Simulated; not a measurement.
# F6Li2Dy2, r2SCAN +U: a self-consistent calculation at fixed positions

Program: an electronic-structure code (development build), plane waves with its own PAW datasets. The cell is a known structure type with other elements put in, at an estimated volume. It was generated, and needn't be a real material.

## Input

Lengths are in Å, energies in eV and positions fractional. Keys for the starting density, mixing and convergence are left out.

```yaml
crystal:
  lattice:
    - [2.85306784, 4.94165284, 0.0]
    - [-2.85306784, 4.94165284, 0.0]
    - [0.0, -3.29443489, 5.12634857]
  atoms:
    - { symbol: F, position: [0.12973, 0.38053, 0.24999] }
    - { symbol: F, position: [0.73973, 0.12973, 0.24999] }
    - { symbol: F, position: [0.38053, 0.73973, 0.24999] }
    - { symbol: F, position: [0.23973, 0.88053, 0.74999] }
    - { symbol: F, position: [0.88053, 0.62973, 0.74999] }
    - { symbol: F, position: [0.62973, 0.23973, 0.74999] }
    - { symbol: Li, position: [0.3014, 0.3014, 0.9042] }
    - { symbol: Li, position: [0.8014, 0.8014, 0.4042] }
    - { symbol: Dy, position: [0.0198, 0.0198, 0.0594] }
    - { symbol: Dy, position: [0.5198, 0.5198, 0.5594] }
kpoints:
  mp_grid: { grid: [4, 4, 4], shift: [0.0, 0.0, 0.0] }
magnetization:
  spin_polarized: true
scf:
  occupations: { method: cold, width: 0.1631 }
hamiltonian:
  pseudopotentials: { kind: paw }
  xc: r2scan
  hubbard:
    projectors: all-electron-ortho-atomic
    sites: [{ species: Dy, l: f, u_eff: 4.34 }]
basis:
  ecutwfc: 500
```

## Result

- Free energy: -26519.7508 eV per cell, -2651.9751 eV per atom (its zero depends on the PAW datasets)
- Energy extrapolated to zero smearing: -26519.7499 eV per cell
- Valence electrons: 88
- k-points at the start of the run: 36 (the crystal's symmetry wasn't imposed)
- Spin: collinear
- Total spin moment of the cell: about 8.5 μB

Electrons near each atom are the smooth valence density's integral over a sphere (radii in Å: F 0.96, Li 1.40, Dy 1.40). The spheres may overlap, only waves up to 11 Å⁻¹ are summed, and the values aren't ionic charges. The spin moments are the program's own, from other spheres that don't overlap.

| Atom | Electrons | Spin moment, μB |
|---|---|---|
| F 1 | 6.78 | -0.01 |
| F 2 | 6.78 | -0.01 |
| F 3 | 6.78 | -0.01 |
| F 4 | 6.78 | -0.01 |
| F 5 | 6.78 | -0.01 |
| F 6 | 6.78 | -0.01 |
| Li 7 | 2.44 | 0.00 |
| Li 8 | 2.44 | 0.00 |
| Dy 9 | 18.29 | 4.13 |
| Dy 10 | 18.29 | 4.13 |

Long-wave Fourier components of the smooth valence density, as its integral over the cell times exp(-iG·r), in electrons:

| h k l | d, Å | Re | Im |
|---|---|---|---|
| 0 1 -1 | 4.157 | 31.6 | 3.67 |
| 1 0 -1 | 4.157 | 31.6 | 3.67 |
| 1 1 0 | 4.157 | 31.6 | -3.67 |
| 0 1 1 | 3.034 | 19.2 | -14.6 |
| 1 0 1 | 3.034 | 19.2 | -14.6 |
| 1 1 -2 | 3.034 | 19.2 | 14.6 |
| 1 -1 0 | 2.853 | 13.1 | 0.00 |
| 1 2 -1 | 2.853 | 13.1 | 0.00 |
| 2 1 -1 | 2.853 | 13.1 | 0.00 |
| 0 0 2 | 2.563 | -12.2 | -12.3 |
| 1 -1 1 | 2.493 | 23.8 | -0.03 |
| 1 -1 -1 | 2.493 | -23.8 | -0.03 |
| 1 2 0 | 2.493 | 23.8 | -0.03 |
| 2 1 0 | 2.493 | -23.8 | 0.03 |

This state isn't known to be the ground state. An open f shell has many self-consistent states, and a run often ends in a higher one.
